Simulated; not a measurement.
# O3CrEu, a composed functional: a self-consistent calculation at fixed positions

Program: an electronic-structure code (development build), plane waves with its own PAW datasets. The cell is a known structure type with other elements put in, at an estimated volume. It was generated, and needn't be a real material.

## Input

Lengths are in Å, energies in eV and positions fractional. Keys for the starting density, mixing and convergence are left out.

```yaml
crystal:
  lattice:
    - [3.890431, 0.0, 0.0]
    - [0.0, 3.890431, 0.0]
    - [0.0, 0.0, 3.890431]
  atoms:
    - { symbol: O, position: [0.5, 0.5, 0.0], spin: 0.0 }
    - { symbol: O, position: [0.0, 0.5, 0.5], spin: 0.0 }
    - { symbol: O, position: [0.5, 0.0, 0.5], spin: 0.0 }
    - { symbol: Cr, position: [0.5, 0.5, 0.5], spin: 3.0 }
    - { symbol: Eu, position: [0.0, 0.0, 0.0], spin: 7.0 }
kpoints:
  mp_grid: { grid: [3, 3, 3], shift: [0, 0, 0] }
magnetization:
  spin_polarized: true
scf:
  occupations: { method: gaussian, width: 0.0454 }
hamiltonian:
  pseudopotentials: { kind: paw }
  xc:
    exchange: hjs_pbesol
    correlation: pbesol
    exx: { coeff: 0.194, omega: 0.29 }
basis:
  ecutwfc: 420
```

## Result

The hybrid ran on the mesh above. Its free energy and density were then corrected to a 5×5×5 mesh, by adding the change that a PBEsol run showed between the two meshes.

- Free energy: -13733.3107 eV per cell, -2746.6621 eV per atom (its zero depends on the PAW datasets)
- Valence electrons: 49
- Spin: collinear
- Total spin moment of the cell: about 9.0 μB

Electrons near each atom are the smooth valence density's integral over a sphere (radii in Å: O 0.95, Cr 1.40, Eu 1.40). The spheres may overlap, only waves up to 11 Å⁻¹ are summed, and the values aren't ionic charges. The spin moments are the program's own, from other spheres that don't overlap.

| Atom | Electrons | Spin moment, μB |
|---|---|---|
| O 1 | 5.72 | -0.03 |
| O 2 | 5.72 | -0.03 |
| O 3 | 5.73 | 0.02 |
| Cr 4 | 14.40 | 2.16 |
| Eu 5 | 14.51 | 6.31 |

Long-wave Fourier components of the smooth valence density, as the integral over the cell of the density times exp(-iG·r), in electrons:

| h k l | d, Å | Re | Im |
|---|---|---|---|
| 0 0 1 | 3.890 | -4.15 | 0.00 |
| 0 1 0 | 3.890 | -4.15 | 0.00 |
| 1 0 0 | 3.890 | -4.15 | 0.00 |
| 0 1 1 | 2.751 | 13.3 | 0.00 |
| 0 1 -1 | 2.751 | 13.3 | 0.00 |
| 1 0 1 | 2.751 | 13.3 | 0.00 |
| 1 0 -1 | 2.751 | 13.3 | 0.00 |
| 1 1 0 | 2.751 | 13.3 | 0.00 |
| 1 -1 0 | 2.751 | 13.3 | 0.00 |
| 1 1 1 | 2.246 | 10.2 | 0.00 |
| 1 1 -1 | 2.246 | 10.2 | 0.00 |
| 1 -1 1 | 2.246 | 10.2 | 0.00 |
| 1 -1 -1 | 2.246 | 10.2 | 0.00 |
| 0 0 2 | 1.945 | 20.7 | 0.00 |

This state isn't known to be the ground state. The atoms' spin moments are those before the correction to the finer mesh. A hybrid can settle in a wrong state on a partly filled d or f shell, so these values are doubtful.
